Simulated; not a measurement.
# Cl6Al2, PBE: a self-consistent calculation at fixed positions

Program: an electronic-structure code (development build), plane waves with its own PAW datasets. The cell is strained, with displaced atoms. It was generated, and needn't be a real material.

## Input

Lengths are in Å, energies in eV and positions fractional. Keys for the starting density, mixing and convergence are left out.

```yaml
crystal:
  lattice:
    - [2.840534, 5.054975, -0.081225]
    - [3.162765, -5.241185, -0.078673]
    - [2.112265, -0.059165, -5.886658]
  atoms:
    - { symbol: Cl, position: [0.427382, 0.07873, 0.215755] }
    - { symbol: Cl, position: [0.870992, 0.561739, 0.811467] }
    - { symbol: Cl, position: [0.537814, 0.924965, 0.768078] }
    - { symbol: Cl, position: [0.07794, 0.421467, 0.215016] }
    - { symbol: Cl, position: [0.159378, 0.203268, 0.755283] }
    - { symbol: Cl, position: [0.811251, 0.831585, 0.22323] }
    - { symbol: Al, position: [0.136843, 0.802588, 0.001169] }
    - { symbol: Al, position: [0.83386, 0.169667, 0.981322] }
kpoints:
  mp_grid: { grid: [4, 4, 3], shift: [0.5, 0.0, 0.5] }
magnetization:
  spin_polarized: false
scf:
  occupations: { method: fermi_dirac, width: 0.0137 }
  lower_state_search: "off"
hamiltonian:
  pseudopotentials: { kind: paw }
  xc: pbe
basis:
  ecutwfc: 420
```

## Result

- Free energy: -7563.1890 eV per cell, -945.3986 eV per atom (its zero depends on the PAW datasets)
- Energy extrapolated to zero smearing: -7563.1890 eV per cell
- Valence electrons: 48
- k-points at the start of the run: 24
- Spin: not polarised

Electrons near each atom are the smooth valence density's integral over a sphere (radii in Å: Cl 1.28, Al 1.40). The spheres may overlap, only waves up to 11 Å⁻¹ are summed, and the values aren't ionic charges.

| Atom | Electrons |
|---|---|
| Cl 1 | 6.28 |
| Cl 2 | 6.33 |
| Cl 3 | 6.31 |
| Cl 4 | 6.29 |
| Cl 5 | 6.36 |
| Cl 6 | 6.35 |
| Al 7 | 2.52 |
| Al 8 | 2.75 |

Long-wave Fourier components of the smooth valence density, as the integral over the cell of the density times exp(-iG·r), in electrons:

| h k l | d, Å | Re | Im |
|---|---|---|---|
| 0 0 1 | 5.828 | 10.1 | 0.03 |
| 1 -1 0 | 5.141 | -3.27 | 0.79 |
| 0 1 0 | 5.037 | 5.24 | -1.03 |
| 1 0 0 | 4.793 | 4.85 | 0.81 |
| 0 1 1 | 4.627 | 0.78 | -0.18 |
| 1 0 1 | 4.445 | 2.26 | 0.68 |
| 1 -1 1 | 3.861 | -1.88 | -1.09 |
| 1 -1 -1 | 3.850 | -2.40 | -1.05 |
| 0 1 -1 | 3.315 | -0.55 | 1.05 |
| 1 0 -1 | 3.239 | 1.72 | 1.42 |
| 1 -2 0 | 3.002 | -0.15 | 0.58 |
| 0 1 2 | 2.976 | -4.36 | -0.95 |
| 1 1 1 | 2.975 | 4.73 | 0.31 |
| 1 0 2 | 2.929 | -3.00 | 0.83 |

This state isn't known to be the ground state.
